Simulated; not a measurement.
# NaBiCs2Rh6, PBE: a self-consistent calculation at fixed positions

Program: an electronic-structure code (development build), plane waves with its own PAW datasets. The cell is a known structure type with other elements put in, at an estimated volume. It was generated, and needn't be a real material.

## Input

Lengths are in Å, energies in eV and positions fractional. Keys for the starting density, mixing and convergence are left out.

```yaml
crystal:
  lattice:
    - [0.0, 4.980194, 4.980194]
    - [4.980194, 0.0, 4.980194]
    - [4.980194, 4.980194, 0.0]
  atoms:
    - { symbol: Na, position: [0.0, 0.0, 0.0] }
    - { symbol: Bi, position: [0.5, 0.5, 0.5] }
    - { symbol: Cs, position: [0.25, 0.25, 0.25] }
    - { symbol: Cs, position: [0.75, 0.75, 0.75] }
    - { symbol: Rh, position: [0.7477, 0.2523, 0.2523] }
    - { symbol: Rh, position: [0.2523, 0.7477, 0.2523] }
    - { symbol: Rh, position: [0.2523, 0.7477, 0.7477] }
    - { symbol: Rh, position: [0.7477, 0.2523, 0.7477] }
    - { symbol: Rh, position: [0.2523, 0.2523, 0.7477] }
    - { symbol: Rh, position: [0.7477, 0.7477, 0.2523] }
kpoints:
  mp_grid: { grid: [3, 3, 3], shift: [0.0, 0.0, 0.0] }
magnetization:
  spin_polarized: false
scf:
  occupations: { method: fermi_dirac }
  lower_state_search: "off"
hamiltonian:
  pseudopotentials: { kind: paw }
  xc: pbe
basis:
  ecutwfc: 420
```

## Result

- Free energy: -63629.0281 eV per cell, -6362.9028 eV per atom (its zero depends on the PAW datasets)
- Energy extrapolated to zero smearing: -63628.7269 eV per cell
- Valence electrons: 144
- k-points at the start of the run: 4
- Spin: not polarised

Electrons near each atom are the smooth valence density's integral over a sphere (radii in Å: Na 1.40, Bi 1.40, Cs 1.40, Rh 1.40). The spheres may overlap, only waves up to 11 Å⁻¹ are summed, and the values aren't ionic charges.

| Atom | Electrons |
|---|---|
| Na 1 | 8.98 |
| Bi 2 | 13.54 |
| Cs 3 | 6.69 |
| Cs 4 | 6.69 |
| Rh 5 | 16.04 |
| Rh 6 | 16.04 |
| Rh 7 | 16.04 |
| Rh 8 | 16.04 |
| Rh 9 | 16.04 |
| Rh 10 | 16.04 |

Long-wave Fourier components of the smooth valence density, as its integral over the cell times exp(-iG·r), in electrons:

| h k l | d, Å | Re | Im |
|---|---|---|---|
| 0 0 1 | 5.751 | -5.51 | 0.00 |
| 0 1 0 | 5.751 | -5.51 | 0.00 |
| 1 0 0 | 5.751 | -5.51 | 0.00 |
| 1 1 1 | 5.751 | -5.51 | 0.00 |
| 0 1 1 | 4.980 | 36.1 | 0.00 |
| 1 0 1 | 4.980 | 36.1 | 0.00 |
| 1 1 0 | 4.980 | 36.1 | 0.00 |
| 0 1 2 | 3.003 | -0.91 | 0.00 |
| 0 2 1 | 3.003 | -0.91 | 0.00 |
| 1 0 2 | 3.003 | -0.91 | 0.00 |
| 1 1 -1 | 3.003 | -0.91 | 0.00 |
| 1 2 0 | 3.003 | -0.91 | 0.00 |
| 1 2 2 | 3.003 | -0.91 | 0.00 |
| 1 -1 1 | 3.003 | -0.91 | 0.00 |

This state isn't known to be the ground state.
